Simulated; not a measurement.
# Ir3PrB2, PBE: a self-consistent calculation at fixed positions

Program: an electronic-structure code (development build), plane waves with its own PAW datasets. The cell is a slab in vacuum. It was generated, and needn't be a real material.

## Input

Lengths are in Å, energies in eV and positions fractional. Keys for the starting density, mixing and convergence are left out.

```yaml
crystal:
  lattice:
    - [5.66409, 0.0, 0.0]
    - [2.581023, 4.719417, 0.0]
    - [0.0, 0.0, 15.706104]
  atoms:
    - { symbol: Ir, position: [0.578876, 0.480439, 0.154518] }
    - { symbol: Ir, position: [0.473587, 0.005995, 0.142588] }
    - { symbol: Ir, position: [0.029526, 0.432984, 0.138074] }
    - { symbol: Pr, position: [0.011655, 0.006647, 0.051128] }
    - { symbol: B, position: [0.365727, 0.358139, 0.055296] }
    - { symbol: B, position: [0.732198, 0.637152, 0.054968] }
kpoints:
  mp_grid: { grid: [4, 4, 1], shift: [0.0, 0.5, 0.0] }
magnetization:
  spin_polarized: false
scf:
  occupations: { method: fermi_dirac }
  lower_state_search: "off"
hamiltonian:
  pseudopotentials: { kind: paw }
  xc: pbe
basis:
  ecutwfc: 420
```

## Result

- Free energy: -43047.4871 eV per cell, -7174.5812 eV per atom (its zero depends on the PAW datasets)
- Energy extrapolated to zero smearing: -43047.2026 eV per cell
- Valence electrons: 70
- k-points at the start of the run: 8
- Spin: not polarised

Electrons near each atom are the smooth valence density's integral over a sphere (radii in Å: Ir 1.40, Pr 1.40, B 1.15). The spheres may overlap, only waves up to 11 Å⁻¹ are summed, and the values aren't ionic charges.

| Atom | Electrons |
|---|---|
| Ir 1 | 16.06 |
| Ir 2 | 16.05 |
| Ir 3 | 16.33 |
| Pr 4 | 10.42 |
| B 5 | 2.64 |
| B 6 | 2.86 |

Long-wave Fourier components of the smooth valence density, as the integral over the cell of the density times exp(-iG·r), in electrons:

| h k l | d, Å | Re | Im |
|---|---|---|---|
| 0 0 1 | 15.706 | 47.8 | -45.4 |
| 0 0 2 | 7.853 | 1.43 | -55.3 |
| 0 0 3 | 5.235 | -30.6 | -28.5 |
| 1 0 0 | 4.970 | -4.96 | 1.68 |
| 1 1 0 | 4.742 | -7.19 | -10.3 |
| 1 0 1 | 4.738 | 1.81 | 8.32 |
| 1 0 -1 | 4.738 | -1.47 | -7.20 |
| 0 1 0 | 4.719 | -6.35 | -8.11 |
| 1 1 1 | 4.540 | -11.2 | 1.51 |
| 1 1 -1 | 4.540 | 4.51 | -14.0 |
| 0 1 1 | 4.520 | -7.59 | 2.68 |
| 0 1 -1 | 4.520 | 4.43 | -12.9 |
| 1 0 2 | 4.199 | 11.1 | 4.95 |
| 1 0 -2 | 4.199 | 8.64 | -7.79 |

This state isn't known to be the ground state. Spin polarisation was switched off, and a magnetic state may lie much lower.
